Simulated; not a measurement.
# Rb4Se4Cd2, revPBE: a self-consistent calculation at fixed positions

Program: an electronic-structure code (development build), plane waves with its own PAW datasets. The cell is a known structure type with other elements put in, then strained and with its atoms displaced. It was generated, and needn't be a real material.

## Input

Lengths are in Å, energies in eV and positions fractional. Keys for the starting density, mixing and convergence are left out.

```yaml
crystal:
  lattice:
    - [4.6e-05, 0.000506, 6.670159]
    - [7.446228, -0.00228, 5.2e-05]
    - [3.720965, 6.947249, -3.334526]
  atoms:
    - { symbol: Rb, position: [0.161528, 0.196317, 0.296681] }
    - { symbol: Rb, position: [0.846801, 0.808597, 0.687808] }
    - { symbol: Rb, position: [0.335533, 0.473496, 0.686894] }
    - { symbol: Rb, position: [0.622588, 0.553958, 0.253573] }
    - { symbol: Se, position: [0.895924, 0.303434, 0.807545] }
    - { symbol: Se, position: [0.113137, 0.70649, 0.204965] }
    - { symbol: Se, position: [0.604975, 0.092123, 0.195587] }
    - { symbol: Se, position: [0.406133, 0.91051, 0.807644] }
    - { symbol: Cd, position: [0.258921, 0.018972, 0.993777] }
    - { symbol: Cd, position: [0.723996, 0.013534, 0.991077] }
kpoints:
  mp_grid: { grid: [3, 3, 3], shift: [0.0, 0.0, 0.0] }
magnetization:
  spin_polarized: false
scf:
  occupations: { method: fermi_dirac, width: 0.041 }
  lower_state_search: "off"
hamiltonian:
  pseudopotentials: { kind: paw }
  xc: revpbe
basis:
  ecutwfc: 420
```

## Result

- Free energy: -51511.8332 eV per cell, -5151.1833 eV per atom (its zero depends on the PAW datasets)
- Energy extrapolated to zero smearing: -51511.8332 eV per cell
- Valence electrons: 140
- k-points at the start of the run: 14
- Spin: not polarised

Electrons near each atom are the smooth valence density's integral over a sphere (radii in Å: Rb 1.40, Se 1.40, Cd 1.40). The spheres may overlap, only waves up to 11 Å⁻¹ are summed, and the values aren't ionic charges.

| Atom | Electrons |
|---|---|
| Rb 1 | 7.47 |
| Rb 2 | 7.46 |
| Rb 3 | 7.47 |
| Rb 4 | 7.48 |
| Se 5 | 15.07 |
| Se 6 | 15.03 |
| Se 7 | 15.18 |
| Se 8 | 15.17 |
| Cd 9 | 18.89 |
| Cd 10 | 18.93 |

Long-wave Fourier components of the smooth valence density, as its integral over the cell times exp(-iG·r), in electrons:

| h k l | d, Å | Re | Im |
|---|---|---|---|
| 0 0 1 | 6.949 | 48.3 | 0.39 |
| 0 1 0 | 6.565 | 43.0 | -2.46 |
| 0 1 1 | 6.562 | 45.6 | -3.35 |
| 1 0 0 | 6.014 | -5.78 | -1.40 |
| 1 0 -1 | 6.013 | -3.59 | 0.71 |
| 1 1 0 | 4.968 | -6.68 | 0.59 |
| 1 -1 -1 | 4.968 | -8.11 | 0.74 |
| 1 -1 0 | 4.043 | -30.5 | 1.97 |
| 1 1 -1 | 4.042 | -29.5 | -0.63 |
| 1 1 1 | 4.041 | 23.6 | -6.16 |
| 1 -1 -2 | 4.040 | 24.4 | 4.26 |
| 0 1 -1 | 3.934 | 33.4 | -5.24 |
| 0 1 2 | 3.932 | 38.1 | 0.97 |
| 1 0 1 | 3.805 | -6.96 | 2.71 |

This state isn't known to be the ground state.
